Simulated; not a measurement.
# RhHf, a composed functional: a self-consistent calculation at fixed positions

Program: an electronic-structure code (development build), plane waves with its own PAW datasets. The cell is a known structure type with other elements put in, at an estimated volume. It was generated, and needn't be a real material.

## Input

Lengths are in Å, energies in eV and positions fractional. Keys for the starting density, mixing and convergence are left out.

```yaml
crystal:
  lattice:
    - [3.253823, 0.0, 0.0]
    - [0.0, 3.253823, 0.0]
    - [0.0, 0.0, 3.253823]
  atoms:
    - { symbol: Rh, position: [0.5, 0.5, 0.5] }
    - { symbol: Hf, position: [0.0, 0.0, 0.0] }
kpoints:
  mp_grid: { grid: [6, 6, 6], shift: [0.0, 0.0, 0.0] }
magnetization:
  spin_polarized: false
scf:
  occupations: { method: fermi_dirac }
  lower_state_search: "off"
hamiltonian:
  pseudopotentials: { kind: paw }
  xc: { exchange: rpbe, correlation: lda }
basis:
  ecutwfc: 420
```

## Result

- Free energy: -22279.8541 eV per cell, -11139.9270 eV per atom (its zero depends on the PAW datasets)
- Energy extrapolated to zero smearing: -22279.8324 eV per cell
- Valence electrons: 43
- k-points at the start of the run: 20
- Spin: not polarised

Electrons near each atom are the smooth valence density's integral over a sphere (radii in Å: Rh 1.40, Hf 1.40). The spheres may overlap, only waves up to 11 Å⁻¹ are summed, and the values aren't ionic charges.

| Atom | Electrons |
|---|---|
| Rh 1 | 16.49 |
| Hf 2 | 24.05 |

Long-wave Fourier components of the smooth valence density, as its integral over the cell times exp(-iG·r), in electrons:

| h k l | d, Å | Re | Im |
|---|---|---|---|
| 0 0 1 | 3.254 | 6.78 | 0.00 |
| 0 1 0 | 3.254 | 6.78 | 0.00 |
| 1 0 0 | 3.254 | 6.78 | 0.00 |
| 0 1 1 | 2.301 | 22.2 | 0.00 |
| 0 1 -1 | 2.301 | 22.2 | 0.00 |
| 1 0 1 | 2.301 | 22.2 | 0.00 |
| 1 0 -1 | 2.301 | 22.2 | 0.00 |
| 1 1 0 | 2.301 | 22.2 | 0.00 |
| 1 -1 0 | 2.301 | 22.2 | 0.00 |
| 1 1 1 | 1.879 | 5.31 | 0.00 |
| 1 1 -1 | 1.879 | 5.31 | 0.00 |
| 1 -1 1 | 1.879 | 5.31 | 0.00 |
| 1 -1 -1 | 1.879 | 5.31 | 0.00 |
| 0 0 2 | 1.627 | 13.6 | 0.00 |

This state isn't known to be the ground state.
